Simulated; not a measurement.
# Pt4Eu2, PBE: a self-consistent calculation at fixed positions

Program: an electronic-structure code (development build), plane waves with its own PAW datasets. The cell is strained, with displaced atoms. It was generated, and needn't be a real material.

## Input

Lengths are in Å, energies in eV and positions fractional. Keys for the starting density, mixing and convergence are left out.

```yaml
crystal:
  lattice:
    - [-0.106895, 3.707746, 3.823874]
    - [3.664689, -0.004325, 3.721305]
    - [3.742757, 3.683244, -0.082393]
  atoms:
    - { symbol: Pt, position: [0.622566, 0.637102, 0.622276] }
    - { symbol: Pt, position: [0.124526, 0.633598, 0.616746] }
    - { symbol: Pt, position: [0.641605, 0.619955, 0.124335] }
    - { symbol: Pt, position: [0.626609, 0.13938, 0.622619] }
    - { symbol: Eu, position: [0.010056, 0.998793, 0.994311] }
    - { symbol: Eu, position: [0.249797, 0.222996, 0.253961] }
kpoints:
  mp_grid: { grid: [4, 4, 4], shift: [0.5, 0.5, 0.0] }
magnetization:
  spin_polarized: true
scf:
  occupations: { method: fermi_dirac }
hamiltonian:
  pseudopotentials: { kind: paw }
  xc: pbe
basis:
  ecutwfc: 420
```

## Result

- Free energy: -67630.0664 eV per cell, -11271.6777 eV per atom (its zero depends on the PAW datasets)
- Energy extrapolated to zero smearing: -67629.9322 eV per cell
- Valence electrons: 106
- k-points at the start of the run: 32
- Spin: collinear
- Total spin moment of the cell: about 13.6 μB

Electrons near each atom are the smooth valence density's integral over a sphere (radii in Å: Pt 1.40, Eu 1.40). The spheres may overlap, only waves up to 11 Å⁻¹ are summed, and the values aren't ionic charges. The spin moments are the program's own, from other spheres that don't overlap.

| Atom | Electrons | Spin moment, μB |
|---|---|---|
| Pt 1 | 17.30 | -0.04 |
| Pt 2 | 17.25 | -0.05 |
| Pt 3 | 17.26 | -0.05 |
| Pt 4 | 17.31 | -0.04 |
| Eu 5 | 14.98 | 6.64 |
| Eu 6 | 14.99 | 6.61 |

Long-wave Fourier components of the smooth valence density, as its integral over the cell times exp(-iG·r), in electrons:

| h k l | d, Å | Re | Im |
|---|---|---|---|
| 1 0 0 | 4.424 | -6.22 | 7.44 |
| 0 0 1 | 4.386 | -8.36 | 6.90 |
| 0 1 0 | 4.269 | -4.98 | 7.55 |
| 1 1 1 | 4.262 | -10.0 | -6.43 |
| 1 1 0 | 3.810 | 0.39 | -2.66 |
| 0 1 1 | 3.754 | -0.17 | -1.19 |
| 1 0 1 | 3.697 | 1.06 | -0.12 |
| 1 0 -1 | 2.742 | 17.7 | 0.67 |
| 2 1 1 | 2.660 | 16.8 | -1.78 |
| 0 1 -1 | 2.647 | 16.8 | 0.26 |
| 1 -1 0 | 2.644 | 16.8 | -3.77 |
| 1 1 2 | 2.624 | 16.8 | 1.86 |
| 1 2 1 | 2.611 | 16.5 | 4.46 |
| 2 1 0 | 2.325 | 18.4 | 16.9 |

This state isn't known to be the ground state.
